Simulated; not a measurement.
# SCCl2, PBEsol: a self-consistent calculation at fixed positions

Program: an electronic-structure code (development build), plane waves with its own PAW datasets. The system is an isolated atom, molecule or cluster in a periodic box.

## Input

Lengths are in Å, energies in eV and positions fractional. Keys for the starting density, mixing and convergence are left out.

```yaml
crystal:
  lattice:
    - [10.240407, 0.0, 0.0]
    - [0.0, 11.350547, 0.0]
    - [0.0, 0.0, 11.025579]
  atoms:
    - { symbol: S, position: [0.416667909, 0.375915693, 0.547379801] }
    - { symbol: C, position: [0.483271365, 0.498645123, 0.51746142] }
    - { symbol: Cl, position: [0.583332091, 0.517904159, 0.386995451] }
    - { symbol: Cl, position: [0.453441465, 0.624084307, 0.613004549] }
kpoints:
  mp_grid: { grid: [1, 1, 1], shift: [0.0, 0.0, 0.0] }
magnetization:
  spin_polarized: false
scf:
  occupations: { method: fermi_dirac, width: 0.0172 }
  lower_state_search: "off"
hamiltonian:
  pseudopotentials: { kind: paw }
  xc: pbesol
basis:
  ecutwfc: 420
```

## Result

- Free energy: -3252.3775 eV per cell, -813.0944 eV per atom (its zero depends on the PAW datasets)
- Energy extrapolated to zero smearing: -3252.3775 eV per cell
- Valence electrons: 24
- k-points at the start of the run: 1
- Spin: not polarised

Electrons near each atom are the smooth valence density's integral over a sphere (radii in Å: S 1.32, C 1.06, Cl 1.28). The spheres may overlap, only waves up to 11 Å⁻¹ are summed, and the values aren't ionic charges.

| Atom | Electrons |
|---|---|
| S 1 | 5.66 |
| C 2 | 4.13 |
| Cl 3 | 6.27 |
| Cl 4 | 6.26 |

Long-wave Fourier components of the smooth valence density, as the integral over the cell of the density times exp(-iG·r), in electrons:

| h k l | d, Å | Re | Im |
|---|---|---|---|
| 0 1 0 | 11.351 | -19.2 | 1.39 |
| 0 0 1 | 11.026 | -19.2 | 2.07 |
| 1 0 0 | 10.240 | -20.6 | -1.80 |
| 0 1 1 | 7.909 | 14.0 | -0.71 |
| 0 1 -1 | 7.909 | 16.7 | 0.09 |
| 1 1 0 | 7.603 | 15.5 | -1.08 |
| 1 -1 0 | 7.603 | 17.4 | 2.03 |
| 1 0 1 | 7.503 | 20.5 | -0.21 |
| 1 0 -1 | 7.503 | 12.5 | 3.91 |
| 1 1 1 | 6.259 | -14.1 | 0.88 |
| 1 1 -1 | 6.259 | -10.3 | -1.24 |
| 1 -1 1 | 6.259 | -18.8 | -1.16 |
| 1 -1 -1 | 6.259 | -9.56 | -1.40 |
| 0 2 0 | 5.675 | 8.97 | -2.14 |

This state isn't known to be the ground state.
